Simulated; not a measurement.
# Cl6HfTe4, a composed functional: a self-consistent calculation at fixed positions

Program: an electronic-structure code (development build), plane waves with its own PAW datasets. The cell is strained, with displaced atoms. It was generated, and needn't be a real material.

## Input

Lengths are in Å, energies in eV and positions fractional. Keys for the starting density, mixing and convergence are left out.

```yaml
crystal:
  lattice:
    - [6.951064, -0.009455, 0.016762]
    - [0.63311, 7.019112, 0.034626]
    - [2.010688, 2.108307, 7.499141]
  atoms:
    - { symbol: Cl, position: [0.121722, 0.647918, 0.11086] }
    - { symbol: Cl, position: [0.878106, 0.359453, 0.908668] }
    - { symbol: Hf, position: [0.008822, 0.00753, 0.995548] }
    - { symbol: Cl, position: [0.231879, 0.025142, 0.679002] }
    - { symbol: Cl, position: [0.777794, 0.976568, 0.320013] }
    - { symbol: Cl, position: [0.246652, 0.112351, 0.10841] }
    - { symbol: Cl, position: [0.756294, 0.882069, 0.898008] }
    - { symbol: Te, position: [0.504419, 0.414102, 0.28866] }
    - { symbol: Te, position: [0.518813, 0.565155, 0.706273] }
    - { symbol: Te, position: [0.291322, 0.693597, 0.455715] }
    - { symbol: Te, position: [0.710112, 0.314805, 0.540971] }
kpoints:
  mp_grid: { grid: [3, 3, 3], shift: [0.5, 0.0, 0.0] }
magnetization:
  spin_polarized: false
scf:
  occupations: { method: fermi_dirac }
  lower_state_search: "off"
hamiltonian:
  pseudopotentials: { kind: paw }
  xc:
    exchange: { pbe: { weight: 1.0, kappa: 1.223, mu: 0.2486 } }
    correlation: pbesol
basis:
  ecutwfc: 420
```

## Result

- Free energy: -50439.5420 eV per cell, -4585.4129 eV per atom (its zero depends on the PAW datasets)
- Energy extrapolated to zero smearing: -50439.5396 eV per cell
- Valence electrons: 132
- k-points at the start of the run: 14
- Spin: not polarised

Electrons near each atom are the smooth valence density's integral over a sphere (radii in Å: Cl 1.28, Hf 1.40, Te 1.40). The spheres may overlap, only waves up to 11 Å⁻¹ are summed, and the values aren't ionic charges.

| Atom | Electrons |
|---|---|
| Cl 1 | 6.21 |
| Cl 2 | 6.22 |
| Hf 3 | 23.82 |
| Cl 4 | 6.21 |
| Cl 5 | 6.20 |
| Cl 6 | 6.29 |
| Cl 7 | 6.26 |
| Te 8 | 13.96 |
| Te 9 | 14.02 |
| Te 10 | 13.92 |
| Te 11 | 14.05 |

Long-wave Fourier components of the smooth valence density, as its integral over the cell times exp(-iG·r), in electrons:

| h k l | d, Å | Re | Im |
|---|---|---|---|
| 0 0 1 | 7.484 | 3.55 | -0.59 |
| 0 1 0 | 6.748 | 1.97 | -2.13 |
| 1 0 0 | 6.726 | -0.55 | 0.75 |
| 0 1 1 | 5.883 | 31.8 | -1.12 |
| 1 0 1 | 5.723 | 32.8 | -1.12 |
| 1 1 1 | 4.950 | 11.2 | -1.90 |
| 1 1 0 | 4.805 | 61.7 | -3.17 |
| 1 -1 0 | 4.723 | 23.7 | -4.19 |
| 1 0 -1 | 4.500 | 47.3 | -1.52 |
| 0 1 -1 | 4.440 | 34.3 | -0.79 |
| 1 -1 -1 | 4.043 | 31.0 | -1.55 |
| 1 -1 1 | 3.948 | 26.1 | 2.96 |
| 0 0 2 | 3.742 | 18.5 | 0.42 |
| 0 1 2 | 3.739 | 18.0 | 1.72 |

This state isn't known to be the ground state.
